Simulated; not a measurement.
# AgO2Co, a composed functional: a self-consistent calculation at fixed positions

Program: an electronic-structure code (development build), plane waves with its own PAW datasets. The cell is a known structure type with other elements put in, then strained and with its atoms displaced. It was generated, and needn't be a real material.

## Input

Lengths are in Å, energies in eV and positions fractional. Keys for the starting density, mixing and convergence are left out.

```yaml
crystal:
  lattice:
    - [3.03775, -0.001973, 0.004101]
    - [-1.520584, 2.631892, -0.002144]
    - [-1.511083, 0.877731, 6.150631]
  atoms:
    - { symbol: Ag, position: [0.997474, 0.005945, 0.001919], spin: 0.0 }
    - { symbol: O, position: [0.102837, 0.881815, 0.337802], spin: 0.0 }
    - { symbol: O, position: [0.892261, 0.082488, 0.664387], spin: 0.0 }
    - { symbol: Co, position: [0.516175, 0.495813, 0.519252], spin: 3.0 }
kpoints:
  mp_grid: { grid: [4, 4, 2], shift: [0, 0, 0] }
magnetization:
  spin_polarized: true
scf:
  occupations: { method: fermi_dirac }
hamiltonian:
  pseudopotentials: { kind: paw }
  xc: { exchange: pbe, correlation: pbe, exx: { coeff: 0.075 } }
basis:
  ecutwfc: 420
```

## Result

The hybrid ran on the mesh above. Its free energy and density were then corrected to a 7×7×3 mesh, by adding the change that a PBE run showed between the two meshes.

- Free energy: -13849.3133 eV per cell, -3462.3283 eV per atom (its zero depends on the PAW datasets)
- Valence electrons: 48
- k-points at the start of the run: 20
- Spin: collinear, with every site's spin moment under 0.01 μB

Electrons near each atom are the smooth valence density's integral over a sphere (radii in Å: Ag 1.40, O 0.95, Co 1.39). The spheres may overlap, only waves up to 11 Å⁻¹ are summed, and the values aren't ionic charges.

| Atom | Electrons |
|---|---|
| Ag 1 | 18.13 |
| O 2 | 5.60 |
| O 3 | 5.67 |
| Co 4 | 17.07 |

Long-wave Fourier components of the smooth valence density, as the integral over the cell of the density times exp(-iG·r), in electrons:

| h k l | d, Å | Re | Im |
|---|---|---|---|
| 0 0 1 | 6.153 | -4.25 | 1.69 |
| 0 0 2 | 3.076 | 20.9 | -3.25 |
| 1 -1 -1 | 2.605 | 5.06 | 0.31 |
| 0 1 0 | 2.605 | 6.07 | -0.01 |
| 1 0 0 | 2.604 | 6.03 | 1.46 |
| 1 -1 0 | 2.533 | 24.3 | -1.06 |
| 0 1 1 | 2.530 | 22.9 | -1.52 |
| 1 0 -1 | 2.527 | 23.2 | 0.54 |
| 1 0 1 | 2.287 | 13.7 | -2.36 |
| 0 1 -1 | 2.286 | 14.0 | 0.53 |
| 1 -1 -2 | 2.284 | 13.5 | 2.54 |
| 1 -1 1 | 2.146 | -6.85 | 3.53 |
| 0 1 2 | 2.142 | -6.48 | 1.03 |
| 1 0 -2 | 2.139 | -6.72 | -1.22 |

This state isn't known to be the ground state. A hybrid can settle in a wrong state on a partly filled d or f shell, so these values are doubtful.
